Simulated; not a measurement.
# Se8Sn2Cd3Cu4, a composed functional: a self-consistent calculation at fixed positions

Program: an electronic-structure code (development build), plane waves with its own PAW datasets. The cell is a crystal's, with a point defect. It was generated, and needn't be a real material.

## Input

Lengths are in Å, energies in eV and positions fractional. Keys for the starting density, mixing and convergence are left out.

```yaml
crystal:
  lattice:
    - [-3.069257, 9.178375, 5.892684]
    - [6.12027, -0.008188, 0.003234]
    - [3.05288, 3.104776, -5.970608]
  atoms:
    - { symbol: Se, position: [0.202333, 0.364147, 0.925604] }
    - { symbol: Se, position: [0.698027, 0.439508, 0.42709] }
    - { symbol: Se, position: [0.291457, 0.133677, 0.567487] }
    - { symbol: Se, position: [0.814992, 0.116251, 0.069263] }
    - { symbol: Se, position: [0.439353, 0.871387, 0.174722] }
    - { symbol: Se, position: [0.948185, 0.895089, 0.656449] }
    - { symbol: Se, position: [0.056012, 0.615483, 0.35877] }
    - { symbol: Se, position: [0.552411, 0.585325, 0.852788] }
    - { symbol: Sn, position: [0.271352, 0.541898, 0.238324] }
    - { symbol: Sn, position: [0.756039, 0.532141, 0.762563] }
    - { symbol: Cd, position: [0.002521, 0.010201, 0.017016] }
    - { symbol: Cd, position: [0.519323, 0.039272, 0.518291] }
    - { symbol: Cu, position: [0.396892, 0.283415, 0.854089] }
    - { symbol: Cu, position: [0.87654, 0.276402, 0.395439] }
    - { symbol: Cu, position: [0.118241, 0.765191, 0.614021] }
    - { symbol: Cu, position: [0.636065, 0.736163, 0.1304] }
    - { symbol: Cd, position: [0.02854, 0.055631, 0.334462] }
kpoints:
  mp_grid: { grid: [2, 4, 3], shift: [0.5, 0.5, 0.0] }
magnetization:
  spin_polarized: false
scf:
  occupations: { method: fermi_dirac }
  lower_state_search: "off"
hamiltonian:
  pseudopotentials: { kind: paw }
  xc: { exchange: { rpw86: 0.76, rpbe: 0.24 }, correlation: pbesol }
basis:
  ecutwfc: 420
```

## Result

- Free energy: -107685.2479 eV per cell, -6334.4263 eV per atom (its zero depends on the PAW datasets)
- Energy extrapolated to zero smearing: -107685.1665 eV per cell
- Valence electrons: 292
- k-points at the start of the run: 12
- Spin: not polarised

Electrons near each atom are the smooth valence density's integral over a sphere (radii in Å: Se 1.40, Sn 1.40, Cd 1.40, Cu 1.40). The spheres may overlap, only waves up to 11 Å⁻¹ are summed, and the values aren't ionic charges.

| Atom | Electrons |
|---|---|
| Se 1 | 14.94 |
| Se 2 | 15.07 |
| Se 3 | 14.99 |
| Se 4 | 15.04 |
| Se 5 | 15.09 |
| Se 6 | 15.19 |
| Se 7 | 15.07 |
| Se 8 | 15.14 |
| Sn 9 | 12.26 |
| Sn 10 | 12.22 |
| Cd 11 | 18.88 |
| Cd 12 | 18.57 |
| Cu 13 | 18.53 |
| Cu 14 | 18.38 |
| Cu 15 | 18.68 |
| Cu 16 | 18.42 |
| Cd 17 | 19.08 |

Long-wave Fourier components of the smooth valence density, as its integral over the cell times exp(-iG·r), in electrons:

| h k l | d, Å | Re | Im |
|---|---|---|---|
| 1 0 0 | 10.859 | 19.6 | -0.10 |
| 0 0 1 | 6.705 | -13.9 | -14.1 |
| 1 0 -1 | 5.952 | -38.1 | 19.1 |
| 1 0 1 | 5.486 | -8.92 | -14.5 |
| 0 1 0 | 5.445 | 17.7 | -5.97 |
| 1 -1 -1 | 5.441 | 3.16 | 21.3 |
| 2 0 0 | 5.430 | 30.8 | -6.05 |
| 1 -1 0 | 5.351 | 31.2 | -4.59 |
| 0 1 1 | 5.338 | -3.15 | -9.86 |
| 2 -1 -1 | 4.498 | -8.05 | 24.2 |
| 1 1 0 | 4.495 | 21.5 | -8.58 |
| 2 0 -1 | 4.421 | -4.76 | 15.7 |
| 2 -1 0 | 4.341 | 3.77 | -1.03 |
| 1 1 1 | 4.329 | -28.4 | -14.3 |

This state isn't known to be the ground state.
